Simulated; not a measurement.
# Ni4Se4Tl2, PBE: a self-consistent calculation at fixed positions

Program: an electronic-structure code (development build), plane waves with its own PAW datasets. The cell is strained, with displaced atoms. It was generated, and needn't be a real material.

## Input

Lengths are in Å, energies in eV and positions fractional. Keys for the starting density, mixing and convergence are left out.

```yaml
crystal:
  lattice:
    - [-2.000073, 1.768652, 6.613344]
    - [3.879238, 0.050129, -0.049309]
    - [0.100257, 7.556618, -0.110056]
  atoms:
    - { symbol: Ni, position: [0.487073, 0.260576, 0.626434] }
    - { symbol: Ni, position: [0.489953, 0.207734, 0.129429] }
    - { symbol: Ni, position: [0.532784, 0.784254, 0.868811] }
    - { symbol: Ni, position: [0.522883, 0.721984, 0.371791] }
    - { symbol: Se, position: [0.7126, 0.34393, 0.314774] }
    - { symbol: Se, position: [0.739004, 0.382096, 0.802256] }
    - { symbol: Se, position: [0.306389, 0.622458, 0.171312] }
    - { symbol: Se, position: [0.285478, 0.643537, 0.676319] }
    - { symbol: Tl, position: [0.994461, 0.024988, 0.976173] }
    - { symbol: Tl, position: [0.996514, 0.945747, 0.509303] }
kpoints:
  mp_grid: { grid: [3, 5, 3], shift: [0.0, 0.0, 0.5] }
magnetization:
  spin_polarized: false
scf:
  occupations: { method: fermi_dirac }
  lower_state_search: "off"
hamiltonian:
  pseudopotentials: { kind: paw }
  xc: pbe
basis:
  ecutwfc: 420
```

## Result

- Free energy: -68125.7046 eV per cell, -6812.5705 eV per atom (its zero depends on the PAW datasets)
- Energy extrapolated to zero smearing: -68125.5399 eV per cell
- Valence electrons: 162
- k-points at the start of the run: 23
- Spin: not polarised

Electrons near each atom are the smooth valence density's integral over a sphere (radii in Å: Ni 1.38, Se 1.40, Tl 1.40). The spheres may overlap, only waves up to 11 Å⁻¹ are summed, and the values aren't ionic charges.

| Atom | Electrons |
|---|---|
| Ni 1 | 17.78 |
| Ni 2 | 17.88 |
| Ni 3 | 17.73 |
| Ni 4 | 17.87 |
| Se 5 | 15.22 |
| Se 6 | 15.15 |
| Se 7 | 15.22 |
| Se 8 | 15.15 |
| Tl 9 | 11.18 |
| Tl 10 | 11.20 |

Long-wave Fourier components of the smooth valence density, as the integral over the cell of the density times exp(-iG·r), in electrons:

| h k l | d, Å | Re | Im |
|---|---|---|---|
| 0 0 1 | 7.317 | -1.25 | 3.00 |
| 1 0 0 | 6.613 | -57.2 | 4.88 |
| 1 0 1 | 5.657 | -0.20 | 5.93 |
| 1 0 -1 | 4.392 | 1.14 | -5.43 |
| 1 -1 0 | 3.746 | -8.63 | 0.83 |
| 0 1 0 | 3.696 | -12.6 | 1.14 |
| 0 0 2 | 3.659 | -18.6 | -2.15 |
| 1 0 2 | 3.604 | -16.8 | 0.86 |
| 0 1 1 | 3.440 | 4.03 | -1.56 |
| 1 -1 1 | 3.390 | -3.52 | 5.72 |
| 2 0 1 | 3.341 | -0.25 | -0.27 |
| 2 0 0 | 3.306 | 29.1 | 0.89 |
| 1 -1 -1 | 3.282 | -5.79 | 6.02 |
| 0 1 -1 | 3.174 | 8.58 | -3.12 |

This state isn't known to be the ground state. Spin polarisation was switched off, and a magnetic state may lie much lower.
